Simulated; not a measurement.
# Ir6Mo2, a composed functional: a self-consistent calculation at fixed positions

Program: an electronic-structure code (development build), plane waves with its own PAW datasets. The cell matches entry 1523680 of the Crystallography Open Database, at 1.042 times its volume per atom.

## Input

Lengths are in Å, energies in eV and positions fractional. Keys for the starting density, mixing and convergence are left out.

```yaml
crystal:
  lattice:
    - [5.56330754, 0.0, 0.0]
    - [-2.78165377, 4.81796425, 0.0]
    - [0.0, 0.0, 4.44598206]
  atoms:
    - { symbol: Ir, position: [0.833, 0.666, 0.25] }
    - { symbol: Ir, position: [0.167, 0.833, 0.75] }
    - { symbol: Ir, position: [0.334, 0.167, 0.25] }
    - { symbol: Ir, position: [0.167, 0.334, 0.75] }
    - { symbol: Ir, position: [0.833, 0.167, 0.25] }
    - { symbol: Ir, position: [0.666, 0.833, 0.75] }
    - { symbol: Mo, position: [0.3333, 0.6667, 0.25] }
    - { symbol: Mo, position: [0.6666, 0.3333, 0.75] }
kpoints:
  mp_grid: { grid: [4, 4, 4], shift: [0.0, 0.0, 0.0] }
magnetization:
  spin_polarized: false
scf:
  occupations: { method: cold, width: 0.1281 }
  lower_state_search: "off"
hamiltonian:
  pseudopotentials: { kind: paw }
  xc:
    exchange: { pbe: { weight: 1.0, kappa: 1.137, mu: 0.1865 } }
    correlation: pbe
basis:
  ecutwfc: 420
```

## Result

- Free energy: -81217.1572 eV per cell, -10152.1446 eV per atom (its zero depends on the PAW datasets)
- Energy extrapolated to zero smearing: -81217.1525 eV per cell
- Valence electrons: 130
- k-points at the start of the run: 21
- Spin: not polarised

Electrons near each atom are the smooth valence density's integral over a sphere (radii in Å: Ir 1.40, Mo 1.40). The spheres may overlap, only waves up to 11 Å⁻¹ are summed, and the values aren't ionic charges.

| Atom | Electrons |
|---|---|
| Ir 1 | 16.12 |
| Ir 2 | 16.12 |
| Ir 3 | 16.12 |
| Ir 4 | 16.12 |
| Ir 5 | 16.12 |
| Ir 6 | 16.12 |
| Mo 7 | 12.76 |
| Mo 8 | 12.76 |

Long-wave Fourier components of the smooth valence density, as its integral over the cell times exp(-iG·r), in electrons:

| h k l | d, Å | Re | Im |
|---|---|---|---|
| 1 0 0 | 4.818 | 2.53 | 0.00 |
| 1 -1 0 | 4.818 | 2.53 | 0.00 |
| 0 1 0 | 4.818 | 2.54 | 0.00 |
| 1 0 1 | 3.267 | 4.23 | 0.00 |
| 1 0 -1 | 3.267 | -4.23 | 0.00 |
| 1 -1 1 | 3.267 | -4.23 | 0.00 |
| 1 -1 -1 | 3.267 | 4.23 | 0.00 |
| 0 1 1 | 3.267 | -4.22 | 0.00 |
| 0 1 -1 | 3.267 | 4.22 | 0.00 |
| 2 -1 0 | 2.782 | -4.25 | 0.01 |
| 1 1 0 | 2.782 | -4.25 | 0.00 |
| 1 -2 0 | 2.782 | -4.25 | 0.00 |
| 2 0 0 | 2.409 | -28.6 | 0.00 |
| 2 -2 0 | 2.409 | -28.6 | 0.00 |

This state isn't known to be the ground state.
